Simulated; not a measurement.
# CeIn5, a composed functional: a self-consistent calculation at fixed positions

Program: an electronic-structure code (development build), plane waves with its own PAW datasets. The system is an isolated atom, molecule or cluster in a periodic box.

## Input

Lengths are in Å, energies in eV and positions fractional. Keys for the starting density, mixing and convergence are left out.

```yaml
crystal:
  lattice:
    - [11.522207, 0.0, 0.0]
    - [0.0, 11.522207, 0.0]
    - [0.0, 0.0, 11.522207]
  atoms:
    - { symbol: Ce, position: [0.5, 0.5, 0.5], spin: 4.05 }
    - { symbol: In, position: [0.5, 0.307195032, 0.305945074] }
    - { symbol: In, position: [0.692804968, 0.5, 0.692934987] }
    - { symbol: In, position: [0.307195032, 0.692804968, 0.48544079] }
    - { symbol: In, position: [0.692804968, 0.692804968, 0.48544079] }
    - { symbol: In, position: [0.5, 0.692804968, 0.305945074] }
kpoints:
  mp_grid: { grid: [1, 1, 1], shift: [0.0, 0.0, 0.0] }
magnetization:
  spin_polarized: true
scf:
  occupations: { method: fermi_dirac, width: 0.0524 }
  lower_state_search: "off"
hamiltonian:
  pseudopotentials: { kind: paw }
  xc: { exchange: r2scan, correlation: pbe }
basis:
  ecutwfc: 500
```

## Result

- Free energy: -34637.2776 eV per cell, -5772.8796 eV per atom (its zero depends on the PAW datasets)
- Valence electrons: 77
- Spin: collinear
- Total spin moment of the cell: about 5.0 μB

Electrons near each atom are the smooth valence density's integral over a sphere (radii in Å: Ce 1.40, In 1.40). The spheres may overlap, only waves up to 11 Å⁻¹ are summed, and the values aren't ionic charges. The spin moments are the program's own, from other spheres that don't overlap.

| Atom | Electrons | Spin moment, μB |
|---|---|---|
| Ce 1 | 9.45 | 1.74 |
| In 2 | 11.27 | 0.31 |
| In 3 | 11.28 | 0.18 |
| In 4 | 11.30 | 0.06 |
| In 5 | 11.33 | 0.19 |
| In 6 | 11.34 | 0.08 |

Long-wave Fourier components of the smooth valence density, as its integral over the cell times exp(-iG·r), in electrons:

| h k l | d, Å | Re | Im |
|---|---|---|---|
| 0 0 1 | 11.522 | -48.7 | -14.0 |
| 0 1 0 | 11.522 | -41.0 | 23.4 |
| 1 0 0 | 11.522 | -49.0 | 11.7 |
| 0 1 1 | 8.147 | 27.8 | -24.7 |
| 0 1 -1 | 8.147 | 23.5 | -19.9 |
| 1 0 1 | 8.147 | 17.8 | 15.2 |
| 1 0 -1 | 8.147 | 38.6 | -23.3 |
| 1 1 0 | 8.147 | 25.8 | -19.2 |
| 1 -1 0 | 8.147 | 25.8 | -3.17 |
| 1 1 1 | 6.652 | -7.37 | 7.34 |
| 1 1 -1 | 6.652 | -25.6 | 15.4 |
| 1 -1 1 | 6.652 | -5.88 | -7.96 |
| 1 -1 -1 | 6.652 | -27.3 | 0.39 |
| 0 0 2 | 5.761 | 5.60 | 11.0 |

This state isn't known to be the ground state.
